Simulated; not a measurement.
# Pt2Ti2, PBE with spin-orbit coupling: a self-consistent calculation at fixed positions

Program: an electronic-structure code (development build), plane waves with its own PAW datasets. The cell is a known structure type with other elements put in, at an estimated volume. It was generated, and needn't be a real material.

## Input

Lengths are in Å, energies in eV and positions fractional. Keys for the starting density, mixing and convergence are left out.

```yaml
crystal:
  lattice:
    - [3.18029387, 0.0, 0.0]
    - [0.0, 3.18029387, 0.0]
    - [0.0, 0.0, 6.36058773]
  atoms:
    - { symbol: Pt, position: [0.0, 0.0, 0.0] }
    - { symbol: Pt, position: [0.0, 0.0, 0.5] }
    - { symbol: Ti, position: [0.5, 0.5, 0.25], spin: 1, spin_axis: [1.0, 0.0, 0.0] }
    - { symbol: Ti, position: [0.5, 0.5, 0.75], spin: 1, spin_axis: [1.0, 0.0, 0.0] }
kpoints:
  mp_grid: { grid: [6, 6, 3], shift: [0.5, 0.5, 0.0] }
magnetization:
  noncollinear: true
  spin_orbit: true
scf:
  occupations: { method: cold, width: 0.099 }
hamiltonian:
  pseudopotentials: { kind: paw_fr }
  xc: pbe
basis:
  ecutwfc: 420
```

## Result

The moments were held by a constraint that the input above leaves out: spin_locking {"lock_directions": true}.

- Free energy: -30117.8609 eV per cell, -7529.4652 eV per atom (its zero depends on the PAW datasets)
- Energy extrapolated to zero smearing: -30117.8589 eV per cell
- Valence electrons: 60
- k-points at the start of the run: 18
- Spin: spinor wavefunctions, with every site's spin moment under 0.01 μB

Electrons near each atom are the smooth valence density's integral over a sphere (radii in Å: Pt 1.40, Ti 1.40). The spheres may overlap, only waves up to 11 Å⁻¹ are summed, and the values aren't ionic charges.

| Atom | Electrons |
|---|---|
| Pt 1 | 17.07 |
| Pt 2 | 17.07 |
| Ti 3 | 10.93 |
| Ti 4 | 10.93 |

Long-wave Fourier components of the smooth valence density, as its integral over the cell times exp(-iG·r), in electrons:

| h k l | d, Å | Re | Im |
|---|---|---|---|
| 0 1 0 | 3.180 | 7.66 | 0.00 |
| 1 0 0 | 3.180 | 7.66 | 0.00 |
| 0 0 2 | 3.180 | 7.69 | 0.00 |
| 1 1 0 | 2.249 | 26.3 | 0.00 |
| 1 -1 0 | 2.249 | 26.3 | 0.00 |
| 0 1 2 | 2.249 | 26.3 | 0.00 |
| 0 1 -2 | 2.249 | 26.3 | 0.00 |
| 1 0 2 | 2.249 | 26.3 | 0.00 |
| 1 0 -2 | 2.249 | 26.3 | 0.00 |
| 1 1 2 | 1.836 | 2.12 | 0.00 |
| 1 1 -2 | 1.836 | 2.12 | 0.00 |
| 1 -1 2 | 1.836 | 2.12 | 0.00 |
| 1 -1 -2 | 1.836 | 2.12 | 0.00 |
| 0 2 0 | 1.590 | 14.5 | 0.00 |
